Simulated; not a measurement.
# As6Sn2, LDA: a self-consistent calculation at fixed positions

Program: an electronic-structure code (development build), plane waves with its own PAW datasets. The cell is a known structure type with other elements put in, then strained and with its atoms displaced. It was generated, and needn't be a real material.

## Input

Lengths are in Å, energies in eV and positions fractional. Keys for the starting density, mixing and convergence are left out.

```yaml
crystal:
  lattice:
    - [3.956446, 2.216461, 3.706992]
    - [-3.925065, 2.203465, 3.681853]
    - [0.004436, -4.529706, 3.761152]
  atoms:
    - { symbol: As, position: [0.796827, 0.246028, 0.815405] }
    - { symbol: As, position: [0.806705, 0.798081, 0.266598] }
    - { symbol: As, position: [0.252883, 0.788798, 0.794465] }
    - { symbol: As, position: [0.224799, 0.737479, 0.193934] }
    - { symbol: As, position: [0.751772, 0.220504, 0.197089] }
    - { symbol: As, position: [0.204426, 0.210029, 0.746948] }
    - { symbol: Sn, position: [0.264074, 0.264156, 0.254152] }
    - { symbol: Sn, position: [0.733348, 0.751995, 0.736994] }
kpoints:
  mp_grid: { grid: [3, 3, 3], shift: [0.0, 0.5, 0.5] }
magnetization:
  spin_polarized: false
scf:
  occupations: { method: methfessel_paxton, width: 0.0987 }
  lower_state_search: "off"
hamiltonian:
  pseudopotentials: { kind: paw }
  xc: lda
basis:
  ecutwfc: 420
```

## Result

- Free energy: -40400.7058 eV per cell, -5050.0882 eV per atom (its zero depends on the PAW datasets)
- Energy extrapolated to zero smearing: -40400.7040 eV per cell
- Valence electrons: 118
- k-points at the start of the run: 14
- Spin: not polarised

Electrons near each atom are the smooth valence density's integral over a sphere (radii in Å: As 1.40, Sn 1.40). The spheres may overlap, only waves up to 11 Å⁻¹ are summed, and the values aren't ionic charges.

| Atom | Electrons |
|---|---|
| As 1 | 14.24 |
| As 2 | 14.04 |
| As 3 | 14.13 |
| As 4 | 14.14 |
| As 5 | 14.22 |
| As 6 | 14.07 |
| Sn 7 | 12.17 |
| Sn 8 | 12.17 |

Long-wave Fourier components of the smooth valence density, as its integral over the cell times exp(-iG·r), in electrons:

| h k l | d, Å | Re | Im |
|---|---|---|---|
| 0 0 1 | 5.818 | 14.9 | -0.05 |
| 1 0 0 | 5.802 | 11.9 | -0.70 |
| 0 1 0 | 5.761 | 11.2 | -0.33 |
| 1 0 1 | 4.342 | 5.09 | -0.26 |
| 0 1 1 | 4.324 | 3.25 | -0.52 |
| 1 1 0 | 4.254 | 6.48 | 0.65 |
| 1 -1 0 | 3.941 | -2.50 | 3.32 |
| 1 0 -1 | 3.909 | -1.99 | -0.53 |
| 0 1 -1 | 3.897 | -1.62 | -4.95 |
| 1 1 1 | 3.716 | 41.9 | -2.27 |
| 1 -1 1 | 3.263 | -17.7 | 1.60 |
| 1 -1 -1 | 3.262 | -14.6 | 0.46 |
| 1 1 -1 | 3.208 | -7.57 | 0.18 |
| 0 0 2 | 2.909 | -65.6 | 0.76 |

This state isn't known to be the ground state.
